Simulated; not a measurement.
# ErHg3, PBE: a self-consistent calculation at fixed positions

Program: an electronic-structure code (development build), plane waves with its own PAW datasets. The cell is a known structure type with other elements put in, then strained and with its atoms displaced. It was generated, and needn't be a real material.

## Input

Lengths are in Å, energies in eV and positions fractional. Keys for the starting density, mixing and convergence are left out.

```yaml
crystal:
  lattice:
    - [4.295304, -0.068849, 0.050264]
    - [-0.068849, 4.317255, 0.076985]
    - [0.050264, 0.076985, 4.494511]
  atoms:
    - { symbol: Er, position: [0.011753, 0.993076, 0.862143] }
    - { symbol: Hg, position: [0.055421, 0.456088, 0.452466] }
    - { symbol: Hg, position: [0.458039, 0.003654, 0.499073] }
    - { symbol: Hg, position: [0.443592, 0.532276, 0.991361] }
kpoints:
  mp_grid: { grid: [4, 4, 4], shift: [0.0, 0.5, 0.0] }
magnetization:
  spin_polarized: false
scf:
  occupations: { method: fermi_dirac }
  lower_state_search: "off"
hamiltonian:
  pseudopotentials: { kind: paw }
  xc: pbe
basis:
  ecutwfc: 420
```

## Result

- Free energy: -53525.1028 eV per cell, -13381.2757 eV per atom (its zero depends on the PAW datasets)
- Energy extrapolated to zero smearing: -53524.8279 eV per cell
- Valence electrons: 82
- k-points at the start of the run: 32
- Spin: not polarised

Electrons near each atom are the smooth valence density's integral over a sphere (radii in Å: Er 1.40, Hg 1.40). The spheres may overlap, only waves up to 11 Å⁻¹ are summed, and the values aren't ionic charges.

| Atom | Electrons |
|---|---|
| Er 1 | 20.33 |
| Hg 2 | 18.87 |
| Hg 3 | 18.88 |
| Hg 4 | 18.79 |

Long-wave Fourier components of the smooth valence density, as the integral over the cell of the density times exp(-iG·r), in electrons:

| h k l | d, Å | Re | Im |
|---|---|---|---|
| 0 0 1 | 4.492 | -3.79 | 9.73 |
| 0 1 0 | 4.314 | 2.74 | -0.71 |
| 1 0 0 | 4.293 | 2.37 | -16.2 |
| 0 1 1 | 3.168 | -5.76 | 21.2 |
| 1 0 1 | 3.141 | -1.83 | 9.58 |
| 1 -1 0 | 3.094 | 2.93 | 8.87 |
| 1 0 -1 | 3.067 | -1.36 | -4.83 |
| 0 1 -1 | 3.057 | -2.27 | -7.52 |
| 1 1 0 | 2.994 | 2.31 | -0.71 |
| 1 -1 -1 | 2.558 | 33.3 | -11.2 |
| 1 1 1 | 2.540 | 39.7 | 16.7 |
| 1 -1 1 | 2.538 | 38.3 | 14.5 |
| 1 1 -1 | 2.445 | 37.3 | -10.1 |
| 0 0 2 | 2.246 | 23.9 | 17.7 |

This state isn't known to be the ground state. Spin polarisation was switched off, and a magnetic state may lie much lower.
